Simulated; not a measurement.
# Ni2H2Ho, PBE: a self-consistent calculation at fixed positions

Program: an electronic-structure code (development build), plane waves with its own PAW datasets. The cell is a known structure type with other elements put in, at an estimated volume. It was generated, and needn't be a real material.

## Input

Lengths are in Å, energies in eV and positions fractional. Keys for the starting density, mixing and convergence are left out.

```yaml
crystal:
  lattice:
    - [3.73443212, 0.0, 0.0]
    - [-1.86721606, 3.23411481, 0.0]
    - [0.0, 0.0, 3.81259481]
  atoms:
    - { symbol: Ni, position: [0.3333, 0.6667, 0.5] }
    - { symbol: Ni, position: [0.6666, 0.3333, 0.5] }
    - { symbol: H, position: [0.6667, 0.3333, 0.0] }
    - { symbol: H, position: [0.3334, 0.6667, 0.0] }
    - { symbol: Ho, position: [0.0, 0.0, 0.0] }
kpoints:
  mp_grid: { grid: [6, 6, 5], shift: [0.0, 0.0, 0.5] }
magnetization:
  spin_polarized: true
scf:
  occupations: { method: fermi_dirac, width: 0.0486 }
hamiltonian:
  pseudopotentials: { kind: paw }
  xc: pbe
basis:
  ecutwfc: 420
```

## Result

- Free energy: -23030.8597 eV per cell, -4606.1719 eV per atom (its zero depends on the PAW datasets)
- Energy extrapolated to zero smearing: -23030.8450 eV per cell
- Valence electrons: 59
- k-points at the start of the run: 92 (the crystal's symmetry wasn't imposed)
- Spin: collinear
- Total spin moment of the cell: about 4.3 μB

Electrons near each atom are the smooth valence density's integral over a sphere (radii in Å: Ni 1.38, H 0.66, Ho 1.40). The spheres may overlap, only waves up to 11 Å⁻¹ are summed, and the values aren't ionic charges. The spin moments are the program's own, from other spheres that don't overlap.

| Atom | Electrons | Spin moment, μB |
|---|---|---|
| Ni 1 | 18.31 | 0.29 |
| Ni 2 | 18.31 | 0.29 |
| H 3 | 0.71 | 0.00 |
| H 4 | 0.71 | 0.00 |
| Ho 5 | 19.12 | 3.68 |

Long-wave Fourier components of the smooth valence density, as its integral over the cell times exp(-iG·r), in electrons:

| h k l | d, Å | Re | Im |
|---|---|---|---|
| 0 0 1 | 3.813 | -12.9 | 0.00 |
| 0 1 0 | 3.234 | -0.61 | 0.00 |
| 1 0 0 | 3.234 | -0.62 | 0.00 |
| 1 -1 0 | 3.234 | -0.62 | 0.00 |
| 0 1 1 | 2.466 | 23.1 | 0.00 |
| 0 1 -1 | 2.466 | 23.1 | 0.00 |
| 1 0 1 | 2.466 | 23.2 | 0.00 |
| 1 0 -1 | 2.466 | 23.2 | 0.00 |
| 1 -1 1 | 2.466 | 23.2 | 0.00 |
| 1 -1 -1 | 2.466 | 23.2 | 0.00 |
| 0 0 2 | 1.906 | 29.6 | 0.00 |
| 1 1 0 | 1.867 | 29.0 | 0.01 |
| 1 -2 0 | 1.867 | 29.0 | 0.01 |
| 2 -1 0 | 1.867 | 29.0 | 0.01 |

This state isn't known to be the ground state. An open f shell has many self-consistent states, and a run often ends in a higher one.
